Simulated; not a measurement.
# Mg3La3Ga3, r2SCAN: a self-consistent calculation at fixed positions

Program: an electronic-structure code (development build), plane waves with its own PAW datasets. The cell is a known structure type with other elements put in, then strained and with its atoms displaced. It was generated, and needn't be a real material.

## Input

Lengths are in Å, energies in eV and positions fractional. Keys for the starting density, mixing and convergence are left out.

```yaml
crystal:
  lattice:
    - [3.785166, 6.574357, -0.001462]
    - [-3.76227, 6.561138, 0.010802]
    - [-0.007475, 0.003287, 4.566774]
  atoms:
    - { symbol: Mg, position: [0.244988, 0.777144, 0.486953] }
    - { symbol: Mg, position: [0.752962, 0.009086, 0.486261] }
    - { symbol: Mg, position: [0.013526, 0.230673, 0.485929] }
    - { symbol: La, position: [0.563466, 0.447646, 0.996257] }
    - { symbol: La, position: [0.428416, 0.991829, 0.027608] }
    - { symbol: La, position: [0.996879, 0.573074, 0.01762] }
    - { symbol: Ga, position: [0.653115, 0.665295, 0.512562] }
    - { symbol: Ga, position: [0.332342, 0.334804, 0.506308] }
    - { symbol: Ga, position: [0.007912, 0.995697, 0.0104] }
kpoints:
  mp_grid: { grid: [3, 3, 4], shift: [0.5, 0.0, 0.5] }
magnetization:
  spin_polarized: false
scf:
  occupations: { method: fermi_dirac }
  lower_state_search: "off"
hamiltonian:
  pseudopotentials: { kind: paw }
  xc: r2scan
basis:
  ecutwfc: 500
```

## Result

- Free energy: -35948.7263 eV per cell, -3994.3029 eV per atom (its zero depends on the PAW datasets)
- Energy extrapolated to zero smearing: -35948.6830 eV per cell
- Valence electrons: 102
- k-points at the start of the run: 18
- Spin: not polarised

Electrons near each atom are the smooth valence density's integral over a sphere (radii in Å: Mg 1.40, La 1.40, Ga 1.40). The spheres may overlap, only waves up to 11 Å⁻¹ are summed, and the values aren't ionic charges.

| Atom | Electrons |
|---|---|
| Mg 1 | 8.98 |
| Mg 2 | 8.90 |
| Mg 3 | 8.94 |
| La 4 | 8.21 |
| La 5 | 8.24 |
| La 6 | 8.19 |
| Ga 7 | 12.16 |
| Ga 8 | 12.09 |
| Ga 9 | 12.06 |

Long-wave Fourier components of the smooth valence density, as its integral over the cell times exp(-iG·r), in electrons:

| h k l | d, Å | Re | Im |
|---|---|---|---|
| 1 1 0 | 6.568 | 4.22 | -3.14 |
| 1 0 0 | 6.554 | 1.53 | -2.19 |
| 0 1 0 | 6.534 | 4.20 | 1.22 |
| 0 0 1 | 4.567 | -15.8 | -3.34 |
| 2 1 0 | 3.793 | 15.0 | -4.41 |
| 1 2 0 | 3.782 | 19.9 | 6.25 |
| 1 -1 0 | 3.774 | 18.7 | 5.63 |
| 1 1 1 | 3.752 | 6.84 | 0.21 |
| 1 0 -1 | 3.751 | 9.29 | 2.48 |
| 0 1 1 | 3.749 | 5.84 | -0.98 |
| 1 1 -1 | 3.747 | 6.70 | 1.00 |
| 1 0 1 | 3.743 | 7.64 | -1.36 |
| 0 1 -1 | 3.737 | 5.97 | 4.37 |
| 2 2 0 | 3.284 | 0.71 | -3.19 |

This state isn't known to be the ground state.
